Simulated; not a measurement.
# Au2Sc2O3, r2SCAN: a self-consistent calculation at fixed positions

Program: an electronic-structure code (development build), plane waves with its own PAW datasets. The cell is a crystal's, with a point defect. It was generated, and needn't be a real material.

## Input

Lengths are in Å, energies in eV and positions fractional. Keys for the starting density, mixing and convergence are left out.

```yaml
crystal:
  lattice:
    - [1.509422, 2.73558, -0.14955]
    - [-1.693294, 2.841739, -0.13449]
    - [-0.057413, -0.625156, 12.688966]
  atoms:
    - { symbol: Au, position: [0.34866, 0.317932, 0.24829] }
    - { symbol: Au, position: [0.695642, 0.702726, 0.760112] }
    - { symbol: Sc, position: [0.987188, 0.975613, 0.000896] }
    - { symbol: Sc, position: [0.964271, 0.001037, 0.492542] }
    - { symbol: O, position: [0.268098, 0.359408, 0.080781] }
    - { symbol: O, position: [0.677888, 0.662219, 0.586642] }
    - { symbol: O, position: [0.674264, 0.638251, 0.925976] }
kpoints:
  mp_grid: { grid: [7, 6, 2], shift: [0.5, 0.0, 0.0] }
magnetization:
  spin_polarized: false
scf:
  occupations: { method: fermi_dirac }
  lower_state_search: "off"
hamiltonian:
  pseudopotentials: { kind: paw }
  xc: r2scan
basis:
  ecutwfc: 500
```

## Result

- Free energy: -32319.0351 eV per cell, -4617.0050 eV per atom (its zero depends on the PAW datasets)
- Energy extrapolated to zero smearing: -32319.0000 eV per cell
- Valence electrons: 78
- k-points at the start of the run: 44
- Spin: not polarised

Electrons near each atom are the smooth valence density's integral over a sphere (radii in Å: Au 1.40, Sc 1.40, O 0.95). The spheres may overlap, only waves up to 11 Å⁻¹ are summed, and the values aren't ionic charges.

| Atom | Electrons |
|---|---|
| Au 1 | 17.67 |
| Au 2 | 17.71 |
| Sc 3 | 10.14 |
| Sc 4 | 9.47 |
| O 5 | 5.76 |
| O 6 | 5.65 |
| O 7 | 5.77 |

Long-wave Fourier components of the smooth valence density, as its integral over the cell times exp(-iG·r), in electrons:

| h k l | d, Å | Re | Im |
|---|---|---|---|
| 0 0 1 | 12.640 | 6.81 | 2.21 |
| 0 0 2 | 6.320 | -6.05 | -2.70 |
| 0 0 3 | 4.213 | -1.48 | 4.14 |
| 0 0 4 | 3.160 | 31.2 | -5.21 |
| 0 1 0 | 2.854 | -3.91 | 4.94 |
| 0 1 -1 | 2.807 | 22.2 | -1.51 |
| 1 1 0 | 2.774 | -9.70 | 1.16 |
| 1 1 -1 | 2.768 | -23.7 | 5.93 |
| 0 1 1 | 2.761 | -28.2 | -1.53 |
| 1 0 0 | 2.693 | -2.68 | 6.25 |
| 1 0 -1 | 2.667 | 23.1 | -4.45 |
| 1 1 1 | 2.654 | 17.5 | -1.92 |
| 0 1 -2 | 2.640 | 17.9 | 0.12 |
| 1 1 -2 | 2.639 | 17.4 | -5.20 |

This state isn't known to be the ground state.
